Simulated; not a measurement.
# NaCrSe2, ωPBEh: a self-consistent calculation at fixed positions

Program: an electronic-structure code (development build), plane waves with its own PAW datasets. The cell matches entry 9012110 of the Crystallography Open Database, at 0.996 times its volume per atom.

## Input

Lengths are in Å, energies in eV and positions fractional. Keys for the starting density, mixing and convergence are left out.

```yaml
crystal:
  lattice:
    - [1.863923, 3.228402, 0.0]
    - [-1.863923, 3.228402, 0.0]
    - [0.0, -2.152268, 6.737619]
  atoms:
    - { symbol: Na, position: [0.5, 0.5, 0.5], spin: 0.0 }
    - { symbol: Cr, position: [0.0, 0.0, 0.0], spin: 3.0 }
    - { symbol: Se, position: [0.2655, 0.2655, 0.7965], spin: 0.0 }
    - { symbol: Se, position: [0.7345, 0.7345, 0.2035], spin: 0.0 }
kpoints:
  mp_grid: { grid: [6, 6, 3], shift: [0, 0, 0] }
magnetization:
  spin_polarized: true
scf:
  occupations: { method: fermi_dirac }
hamiltonian:
  pseudopotentials: { kind: paw }
  xc: wpbeh
basis:
  ecutwfc: 420
```

## Result

- Free energy: -15809.1531 eV per cell, -3952.2883 eV per atom (its zero depends on the PAW datasets)
- Energy extrapolated to zero smearing: -15809.1531 eV per cell
- Valence electrons: 55
- k-points at the start of the run: 34
- Spin: collinear
- Total spin moment of the cell: about 3.0 μB

Electrons near each atom are the smooth valence density's integral over a sphere (radii in Å: Na 1.40, Cr 1.40, Se 1.40). The spheres may overlap, only waves up to 11 Å⁻¹ are summed, and the values aren't ionic charges. The spin moments are the program's own, from other spheres that don't overlap.

| Atom | Electrons | Spin moment, μB |
|---|---|---|
| Na 1 | 8.28 | -0.01 |
| Cr 2 | 13.20 | 3.01 |
| Se 3 | 15.16 | -0.11 |
| Se 4 | 15.16 | -0.11 |

Long-wave Fourier components of the smooth valence density, as its integral over the cell times exp(-iG·r), in electrons:

| h k l | d, Å | Re | Im |
|---|---|---|---|
| 0 0 1 | 6.738 | 12.9 | 0.00 |
| 0 0 2 | 3.369 | -2.67 | 0.00 |
| 1 0 0 | 3.188 | 0.67 | 0.00 |
| 1 1 -1 | 3.188 | 0.67 | 0.00 |
| 0 1 0 | 3.188 | 0.67 | 0.00 |
| 0 1 -1 | 3.075 | -5.64 | 0.00 |
| 1 0 -1 | 3.075 | -5.64 | 0.00 |
| 1 1 0 | 3.075 | -5.64 | 0.00 |
| 1 0 1 | 2.721 | 33.9 | 0.00 |
| 1 1 -2 | 2.721 | 33.9 | 0.00 |
| 0 1 1 | 2.721 | 33.9 | 0.00 |
| 0 1 -2 | 2.523 | -6.93 | 0.00 |
| 1 0 -2 | 2.523 | -6.93 | 0.00 |
| 1 1 1 | 2.523 | -6.93 | 0.00 |

This state isn't known to be the ground state.
